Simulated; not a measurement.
# Rb2F2, PBE: a self-consistent calculation at fixed positions

Program: an electronic-structure code (development build), plane waves with its own PAW datasets. The cell is a slab in vacuum. It was generated, and needn't be a real material.

## Input

Lengths are in Å, energies in eV and positions fractional. Keys for the starting density, mixing and convergence are left out.

```yaml
crystal:
  lattice:
    - [4.088618, 0.0, 0.0]
    - [0.039764, -5.783297, 0.0]
    - [0.0, 0.0, 14.091165]
  atoms:
    - { symbol: Rb, position: [0.244643, 0.754358, 0.071991] }
    - { symbol: Rb, position: [0.827625, 0.248234, 0.212462] }
    - { symbol: F, position: [0.265426, 0.253008, 0.076731] }
    - { symbol: F, position: [0.790817, 0.73606, 0.213756] }
kpoints:
  mp_grid: { grid: [5, 3, 1], shift: [0.0, 0.0, 0.0] }
magnetization:
  spin_polarized: false
scf:
  occupations: { method: methfessel_paxton, width: 0.0161 }
hamiltonian:
  pseudopotentials: { kind: paw }
  xc: pbe
basis:
  ecutwfc: 420
```

## Result

- Free energy: -8155.5280 eV per cell, -2038.8820 eV per atom (its zero depends on the PAW datasets)
- Energy extrapolated to zero smearing: -8155.5280 eV per cell
- Valence electrons: 32
- k-points at the start of the run: 8
- Spin: not polarised

Electrons near each atom are the smooth valence density's integral over a sphere (radii in Å: Rb 1.40, F 0.96). The spheres may overlap, only waves up to 11 Å⁻¹ are summed, and the values aren't ionic charges.

| Atom | Electrons |
|---|---|
| Rb 1 | 7.45 |
| Rb 2 | 7.46 |
| F 3 | 6.65 |
| F 4 | 6.65 |

Long-wave Fourier components of the smooth valence density, as its integral over the cell times exp(-iG·r), in electrons:

| h k l | d, Å | Re | Im |
|---|---|---|---|
| 0 0 1 | 14.091 | 17.5 | -22.2 |
| 0 0 2 | 7.046 | -4.36 | -18.1 |
| 0 1 0 | 5.783 | -0.47 | -0.03 |
| 0 1 1 | 5.350 | -0.09 | 0.31 |
| 0 1 -1 | 5.350 | -0.04 | -0.67 |
| 0 0 3 | 4.697 | -6.07 | -2.78 |
| 0 1 2 | 4.470 | -0.05 | -0.39 |
| 0 1 -2 | 4.470 | 1.02 | -0.77 |
| 1 0 0 | 4.088 | 3.86 | -0.83 |
| 1 0 1 | 3.927 | 5.99 | -11.9 |
| 1 0 -1 | 3.927 | -4.84 | -4.19 |
| 0 1 3 | 3.646 | -1.49 | -0.54 |
| 0 1 -3 | 3.646 | 2.13 | 0.25 |
| 1 0 2 | 3.536 | -8.06 | -17.3 |

This state isn't known to be the ground state.
